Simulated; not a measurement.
# Ni4CeCd, HSE06: a self-consistent calculation at fixed positions

Program: an electronic-structure code (development build), plane waves with its own PAW datasets. The cell is strained, with displaced atoms. It was generated, and needn't be a real material.

## Input

Lengths are in Å, energies in eV and positions fractional. Keys for the starting density, mixing and convergence are left out.

```yaml
crystal:
  lattice:
    - [-0.013488, 3.442823, 3.416386]
    - [3.411032, -0.00541, 3.408309]
    - [3.41718, 3.440893, -0.011558]
  atoms:
    - { symbol: Ni, position: [0.594673, 0.629719, 0.623684] }
    - { symbol: Ni, position: [0.126148, 0.645057, 0.634821] }
    - { symbol: Ni, position: [0.626311, 0.591677, 0.120509] }
    - { symbol: Ni, position: [0.655117, 0.095053, 0.634399] }
    - { symbol: Ce, position: [0.263306, 0.235229, 0.257779] }
    - { symbol: Cd, position: [0.015691, 0.007009, 0.981386] }
kpoints:
  mp_grid: { grid: [3, 3, 3], shift: [0, 0, 0] }
magnetization:
  spin_polarized: false
scf:
  occupations: { method: fermi_dirac }
hamiltonian:
  pseudopotentials: { kind: paw }
  xc: hse06
basis:
  ecutwfc: 420
```

## Result

The hybrid ran on the mesh above. Its free energy and density were then corrected to a 5×5×5 mesh, by adding the change that a PBE run showed between the two meshes.

- Free energy: -38188.2626 eV per cell, -6364.7104 eV per atom (its zero depends on the PAW datasets)
- Valence electrons: 104
- k-points at the start of the run: 14
- Spin: not polarised

Electrons near each atom are the smooth valence density's integral over a sphere (radii in Å: Ni 1.38, Ce 1.40, Cd 1.40). The spheres may overlap, only waves up to 11 Å⁻¹ are summed, and the values aren't ionic charges.

| Atom | Electrons |
|---|---|
| Ni 1 | 18.15 |
| Ni 2 | 18.19 |
| Ni 3 | 18.08 |
| Ni 4 | 18.12 |
| Ce 5 | 9.52 |
| Cd 6 | 19.06 |

Long-wave Fourier components of the smooth valence density, as its integral over the cell times exp(-iG·r), in electrons:

| h k l | d, Å | Re | Im |
|---|---|---|---|
| 1 0 0 | 3.967 | -6.19 | 13.0 |
| 0 0 1 | 3.964 | -4.81 | 18.3 |
| 0 1 0 | 3.955 | -3.73 | 15.6 |
| 1 1 1 | 3.946 | -7.42 | -12.9 |
| 1 0 1 | 3.445 | 9.16 | 1.72 |
| 0 1 1 | 3.421 | 0.73 | 0.57 |
| 1 1 0 | 3.418 | 16.1 | -1.77 |
| 1 -1 0 | 2.430 | 14.4 | 1.96 |
| 0 1 -1 | 2.428 | 14.4 | -7.85 |
| 2 1 1 | 2.425 | 14.3 | -3.91 |
| 1 0 -1 | 2.425 | 13.5 | -2.11 |
| 1 1 2 | 2.425 | 14.1 | -8.98 |
| 1 2 1 | 2.411 | 12.4 | -2.54 |
| 2 0 1 | 2.076 | 25.0 | 13.8 |

This state isn't known to be the ground state.
